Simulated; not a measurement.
# MgS, r2SCAN: a self-consistent calculation at fixed positions

Program: an electronic-structure code (development build), plane waves with its own PAW datasets. The cell is a known structure type with other elements put in, at an estimated volume. It was generated, and needn't be a real material.

## Input

Lengths are in Å, energies in eV and positions fractional. Keys for the starting density, mixing and convergence are left out.

```yaml
crystal:
  lattice:
    - [0.0, 2.630758, 2.630758]
    - [2.630758, 0.0, 2.630758]
    - [2.630758, 2.630758, 0.0]
  atoms:
    - { symbol: Mg, position: [0.0, 0.0, 0.0] }
    - { symbol: S, position: [0.5, 0.5, 0.5] }
kpoints:
  mp_grid: { grid: [6, 6, 6], shift: [0.0, 0.0, 0.0] }
magnetization:
  spin_polarized: false
scf:
  occupations: { method: methfessel_paxton, width: 0.0805 }
  lower_state_search: "off"
hamiltonian:
  pseudopotentials: { kind: paw }
  xc: r2scan
basis:
  ecutwfc: 500
```

## Result

- Free energy: -2835.5645 eV per cell, -1417.7823 eV per atom (its zero depends on the PAW datasets)
- Energy extrapolated to zero smearing: -2835.5645 eV per cell
- Valence electrons: 16
- k-points at the start of the run: 16
- Spin: not polarised

Electrons near each atom are the smooth valence density's integral over a sphere (radii in Å: Mg 1.40, S 1.32). The spheres may overlap, only waves up to 11 Å⁻¹ are summed, and the values aren't ionic charges.

| Atom | Electrons |
|---|---|
| Mg 1 | 8.92 |
| S 2 | 5.48 |

Long-wave Fourier components of the smooth valence density, as its integral over the cell times exp(-iG·r), in electrons:

| h k l | d, Å | Re | Im |
|---|---|---|---|
| 0 0 1 | 3.038 | 4.31 | 0.00 |
| 0 1 0 | 3.038 | 4.31 | 0.00 |
| 1 0 0 | 3.038 | 4.31 | 0.00 |
| 1 1 1 | 3.038 | 4.31 | 0.00 |
| 0 1 1 | 2.631 | 8.70 | 0.00 |
| 1 0 1 | 2.631 | 8.70 | 0.00 |
| 1 1 0 | 2.631 | 8.70 | 0.00 |
| 0 1 -1 | 1.860 | 5.99 | 0.00 |
| 1 0 -1 | 1.860 | 5.99 | 0.00 |
| 1 1 2 | 1.860 | 5.99 | 0.00 |
| 1 2 1 | 1.860 | 5.99 | 0.00 |
| 1 -1 0 | 1.860 | 5.99 | 0.00 |
| 2 1 1 | 1.860 | 5.99 | 0.00 |
| 1 1 -1 | 1.586 | 4.83 | 0.00 |

This state isn't known to be the ground state.
